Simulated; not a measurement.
# B2Sn5Rh6, PBE: a self-consistent calculation at fixed positions

Program: an electronic-structure code (development build), plane waves with its own PAW datasets. The cell is a slab in vacuum. It was generated, and needn't be a real material.

## Input

Lengths are in Å, energies in eV and positions fractional. Keys for the starting density, mixing and convergence are left out.

```yaml
crystal:
  lattice:
    - [5.609634, 0.0, 0.0]
    - [0.246352, -6.697089, 0.0]
    - [0.0, 0.0, 17.486546]
  atoms:
    - { symbol: B, position: [0.505635, 0.438477, 0.290526] }
    - { symbol: Sn, position: [0.995378, 0.043289, 0.291627] }
    - { symbol: Sn, position: [0.009702, 0.638173, 0.158389] }
    - { symbol: Sn, position: [0.998463, 0.128691, 0.091501] }
    - { symbol: B, position: [0.005809, 0.439268, 0.290931] }
    - { symbol: Sn, position: [0.507531, 0.438157, 0.070938] }
    - { symbol: Sn, position: [0.503131, 0.933971, 0.181106] }
    - { symbol: Rh, position: [0.250491, 0.812434, 0.040547] }
    - { symbol: Rh, position: [0.736253, 0.305755, 0.205131] }
    - { symbol: Rh, position: [0.262402, 0.693904, 0.288028] }
    - { symbol: Rh, position: [0.742394, 0.807989, 0.044023] }
    - { symbol: Rh, position: [0.265354, 0.308238, 0.205163] }
    - { symbol: Rh, position: [0.752169, 0.68986, 0.288976] }
kpoints:
  mp_grid: { grid: [3, 3, 1], shift: [0.5, 0.5, 0.0] }
magnetization:
  spin_polarized: false
scf:
  occupations: { method: fermi_dirac }
  lower_state_search: "off"
hamiltonian:
  pseudopotentials: { kind: paw }
  xc: pbe
basis:
  ecutwfc: 420
```

## Result

- Free energy: -68847.5641 eV per cell, -5295.9665 eV per atom (its zero depends on the PAW datasets)
- Energy extrapolated to zero smearing: -68847.4228 eV per cell
- Valence electrons: 178
- k-points at the start of the run: 5
- Spin: not polarised

Electrons near each atom are the smooth valence density's integral over a sphere (radii in Å: B 1.15, Sn 1.40, Rh 1.40). The spheres may overlap, only waves up to 11 Å⁻¹ are summed, and the values aren't ionic charges.

| Atom | Electrons |
|---|---|
| B 1 | 2.65 |
| Sn 2 | 12.21 |
| Sn 3 | 12.32 |
| Sn 4 | 12.24 |
| B 5 | 2.60 |
| Sn 6 | 12.11 |
| Sn 7 | 12.18 |
| Rh 8 | 16.08 |
| Rh 9 | 16.45 |
| Rh 10 | 16.30 |
| Rh 11 | 16.07 |
| Rh 12 | 16.43 |
| Rh 13 | 16.31 |

Long-wave Fourier components of the smooth valence density, as its integral over the cell times exp(-iG·r), in electrons:

| h k l | d, Å | Re | Im |
|---|---|---|---|
| 0 0 1 | 17.486 | 65.6 | -130 |
| 0 0 2 | 8.743 | -44.0 | -52.9 |
| 0 1 0 | 6.697 | -2.90 | 24.2 |
| 0 1 1 | 6.254 | 14.2 | 17.3 |
| 0 1 -1 | 6.254 | -2.24 | 1.61 |
| 0 0 3 | 5.829 | 7.74 | 10.7 |
| 1 0 0 | 5.606 | 7.17 | 0.55 |
| 1 0 1 | 5.338 | -2.90 | -7.76 |
| 1 0 -1 | 5.338 | -4.03 | 7.83 |
| 0 1 2 | 5.317 | 3.57 | 12.1 |
| 0 1 -2 | 5.317 | 24.5 | 15.5 |
| 1 0 2 | 4.719 | -6.47 | 3.62 |
| 1 0 -2 | 4.719 | -7.02 | -3.75 |
| 0 1 3 | 4.397 | 14.2 | 28.2 |

This state isn't known to be the ground state.
